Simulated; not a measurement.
# CrO3Sr, PBE +U: a self-consistent calculation at fixed positions

Program: an electronic-structure code (development build), plane waves with its own PAW datasets. The cell is a known structure type with other elements put in, at an estimated volume. It was generated, and needn't be a real material.

## Input

Lengths are in Å, energies in eV and positions fractional. Keys for the starting density, mixing and convergence are left out.

```yaml
crystal:
  lattice:
    - [3.87672468, 0.0, 0.0]
    - [0.0, 3.87672468, 0.0]
    - [0.0, 0.0, 3.87672468]
  atoms:
    - { symbol: Cr, position: [0.0, 0.0, 0.0], spin: 2.0 }
    - { symbol: O, position: [0.5, 0.0, 0.0] }
    - { symbol: O, position: [0.0, 0.5, 0.0] }
    - { symbol: O, position: [0.0, 0.0, 0.5] }
    - { symbol: Sr, position: [0.5, 0.5, 0.5] }
kpoints:
  mp_grid: { grid: [5, 5, 5], shift: [0.5, 0.5, 0.5] }
magnetization:
  spin_polarized: true
scf:
  occupations: { method: fermi_dirac }
hamiltonian:
  pseudopotentials: { kind: paw }
  xc: pbe
  hubbard:
    projectors: all-electron-ortho-atomic
    sites: [{ species: Cr, l: d, u_eff: 5.97 }]
basis:
  ecutwfc: 420
```

## Result

- Free energy: -8623.8596 eV per cell, -1724.7719 eV per atom (its zero depends on the PAW datasets)
- Energy extrapolated to zero smearing: -8623.8021 eV per cell
- Valence electrons: 42
- k-points at the start of the run: 10
- Spin: collinear
- Total spin moment of the cell: about 2.0 μB

Electrons near each atom are the smooth valence density's integral over a sphere (radii in Å: Cr 1.40, O 0.95, Sr 1.40). The spheres may overlap, only waves up to 11 Å⁻¹ are summed, and the values aren't ionic charges. The spin moments are the program's own, from other spheres that don't overlap.

| Atom | Electrons | Spin moment, μB |
|---|---|---|
| Cr 1 | 14.39 | 2.22 |
| O 2 | 5.70 | -0.22 |
| O 3 | 5.70 | -0.22 |
| O 4 | 5.70 | -0.22 |
| Sr 5 | 8.07 | 0.00 |

Eigenvalues of the Hubbard occupation matrices (spin up; spin down):

- Cr 1 3d: 0.35 0.35 0.92 0.92 0.92; 0.10 0.10 0.10 0.25 0.25

Long-wave Fourier components of the smooth valence density, as its integral over the cell times exp(-iG·r), in electrons:

| h k l | d, Å | Re | Im |
|---|---|---|---|
| 0 0 1 | 3.877 | 9.66 | 0.00 |
| 0 1 0 | 3.877 | 9.66 | 0.00 |
| 1 0 0 | 3.877 | 9.66 | 0.00 |
| 0 1 1 | 2.741 | 8.55 | 0.00 |
| 0 1 -1 | 2.741 | 8.55 | 0.00 |
| 1 0 1 | 2.741 | 8.55 | 0.00 |
| 1 0 -1 | 2.741 | 8.55 | 0.00 |
| 1 1 0 | 2.741 | 8.55 | 0.00 |
| 1 -1 0 | 2.741 | 8.55 | 0.00 |
| 1 1 1 | 2.238 | -6.09 | 0.00 |
| 1 1 -1 | 2.238 | -6.09 | 0.00 |
| 1 -1 1 | 2.238 | -6.09 | 0.00 |
| 1 -1 -1 | 2.238 | -6.09 | 0.00 |
| 0 0 2 | 1.938 | 17.1 | 0.00 |

This state isn't known to be the ground state.
